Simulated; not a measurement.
# BGd2GeO5, PBE: a self-consistent calculation at fixed positions

Program: an electronic-structure code (development build), plane waves with its own PAW datasets. The cell is a known structure type with other elements put in, at an estimated volume. It was generated, and needn't be a real material.

## Input

Lengths are in Å, energies in eV and positions fractional. Keys for the starting density, mixing and convergence are left out.

```yaml
crystal:
  lattice:
    - [0.0, 5.46327764, 0.0]
    - [3.54906751, 0.0, 0.0]
    - [1.77453375, 2.73163832, -5.38078409]
  atoms:
    - { symbol: B, position: [0.0, 0.0, 0.0] }
    - { symbol: Gd, position: [0.7027, 0.2027, 0.5946], spin: 7.0 }
    - { symbol: Gd, position: [0.2973, 0.7973, 0.4054], spin: -7.0 }
    - { symbol: Ge, position: [0.5, 0.5, 0.0] }
    - { symbol: O, position: [0.106, 0.351, 0.298] }
    - { symbol: O, position: [0.596, 0.351, 0.298] }
    - { symbol: O, position: [0.894, 0.649, 0.702] }
    - { symbol: O, position: [0.404, 0.649, 0.702] }
    - { symbol: O, position: [0.5, 0.0, 0.0] }
kpoints:
  mp_grid: { grid: [4, 5, 4], shift: [0.0, 0.0, 0.0] }
magnetization:
  spin_polarized: true
scf:
  occupations: { method: fermi_dirac, width: 0.0482 }
hamiltonian:
  pseudopotentials: { kind: paw }
  xc: pbe
basis:
  ecutwfc: 420
```

## Result

- Free energy: -25952.0985 eV per cell, -2883.5665 eV per atom (its zero depends on the PAW datasets)
- Energy extrapolated to zero smearing: -25952.0861 eV per cell
- Valence electrons: 83
- k-points at the start of the run: 27
- Spin: collinear
- Total spin moment of the cell: about 0.6 μB

Electrons near each atom are the smooth valence density's integral over a sphere (radii in Å: B 1.15, Gd 1.40, Ge 1.40, O 0.95). The spheres may overlap, only waves up to 11 Å⁻¹ are summed, and the values aren't ionic charges. The spin moments are the program's own, from other spheres that don't overlap.

| Atom | Electrons | Spin moment, μB |
|---|---|---|
| B 1 | 1.89 | 0.30 |
| Gd 2 | 16.31 | 6.67 |
| Gd 3 | 16.32 | -6.65 |
| Ge 4 | 14.30 | 0.00 |
| O 5 | 5.75 | 0.01 |
| O 6 | 5.75 | 0.01 |
| O 7 | 5.75 | 0.01 |
| O 8 | 5.75 | 0.01 |
| O 9 | 5.99 | 0.00 |

Long-wave Fourier components of the smooth valence density, as its integral over the cell times exp(-iG·r), in electrons:

| h k l | d, Å | Re | Im |
|---|---|---|---|
| 0 0 1 | 5.381 | -11.3 | 0.00 |
| 1 0 0 | 4.872 | -23.6 | -0.01 |
| 1 0 1 | 4.872 | -23.6 | 0.01 |
| 0 1 0 | 3.370 | -8.60 | 0.00 |
| 0 1 1 | 3.370 | -8.60 | 0.00 |
| 1 0 2 | 2.999 | 4.07 | 0.00 |
| 1 0 -1 | 2.999 | 4.07 | 0.00 |
| 1 1 1 | 2.976 | -14.1 | 0.00 |
| 1 -1 0 | 2.976 | -14.1 | 0.00 |
| 2 0 1 | 2.732 | 16.7 | 0.00 |
| 0 0 2 | 2.690 | 7.10 | 0.00 |
| 1 1 0 | 2.604 | 20.7 | 0.00 |
| 1 1 2 | 2.604 | 20.7 | 0.00 |
| 1 -1 1 | 2.604 | 20.7 | 0.00 |

This state isn't known to be the ground state.
